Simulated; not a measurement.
# HgO2Rb2, r2SCANh: a self-consistent calculation at fixed positions

Program: an electronic-structure code (development build), plane waves with its own PAW datasets. The cell is strained, with displaced atoms. It was generated, and needn't be a real material.

## Input

Lengths are in Å, energies in eV and positions fractional. Keys for the starting density, mixing and convergence are left out.

```yaml
crystal:
  lattice:
    - [-0.140926, 4.114784, 0.021827]
    - [4.323733, -0.140926, -0.028068]
    - [2.139684, 1.949384, -6.800837]
  atoms:
    - { symbol: Hg, position: [0.020823, 0.946274, 0.998339] }
    - { symbol: O, position: [0.139749, 0.129511, 0.705466] }
    - { symbol: O, position: [0.885304, 0.848979, 0.288803] }
    - { symbol: Rb, position: [0.333179, 0.302404, 0.335479] }
    - { symbol: Rb, position: [0.633187, 0.630524, 0.672916] }
kpoints:
  mp_grid: { grid: [3, 3, 2], shift: [0, 0, 0] }
magnetization:
  spin_polarized: false
scf:
  occupations: { method: fermi_dirac }
hamiltonian:
  pseudopotentials: { kind: paw }
  xc: r2scanh
basis:
  ecutwfc: 500
```

## Result

The hybrid ran on the mesh above. Its free energy and density were then corrected to a 5×5×3 mesh, by adding the change that an r2SCAN run showed between the two meshes.

- Free energy: -21519.4970 eV per cell, -4303.8994 eV per atom (its zero depends on the PAW datasets)
- Valence electrons: 50
- k-points at the start of the run: 10
- Spin: not polarised

Electrons near each atom are the smooth valence density's integral over a sphere (radii in Å: Hg 1.40, O 0.95, Rb 1.40). The spheres may overlap, only waves up to 11 Å⁻¹ are summed, and the values aren't ionic charges.

| Atom | Electrons |
|---|---|
| Hg 1 | 18.84 |
| O 2 | 5.61 |
| O 3 | 5.61 |
| Rb 4 | 7.51 |
| Rb 5 | 7.50 |

Long-wave Fourier components of the smooth valence density, as the integral over the cell of the density times exp(-iG·r), in electrons:

| h k l | d, Å | Re | Im |
|---|---|---|---|
| 0 0 1 | 6.797 | 7.54 | 0.32 |
| 0 1 1 | 4.129 | 15.0 | 4.73 |
| 0 1 0 | 4.098 | 15.4 | 4.29 |
| 1 0 0 | 3.943 | 15.7 | -3.22 |
| 1 0 1 | 3.921 | 15.6 | -2.47 |
| 0 0 2 | 3.398 | -0.17 | 0.24 |
| 0 1 2 | 3.146 | 12.1 | 5.03 |
| 0 1 -1 | 3.105 | 12.1 | 5.75 |
| 1 -1 0 | 3.080 | 29.0 | -8.00 |
| 1 0 -1 | 3.059 | 13.0 | 0.09 |
| 1 0 2 | 3.028 | 12.1 | -0.57 |
| 1 1 1 | 2.881 | 28.0 | 4.90 |
| 1 -1 -1 | 2.823 | 5.78 | -4.94 |
| 1 -1 1 | 2.788 | 3.35 | -4.22 |

This state isn't known to be the ground state.
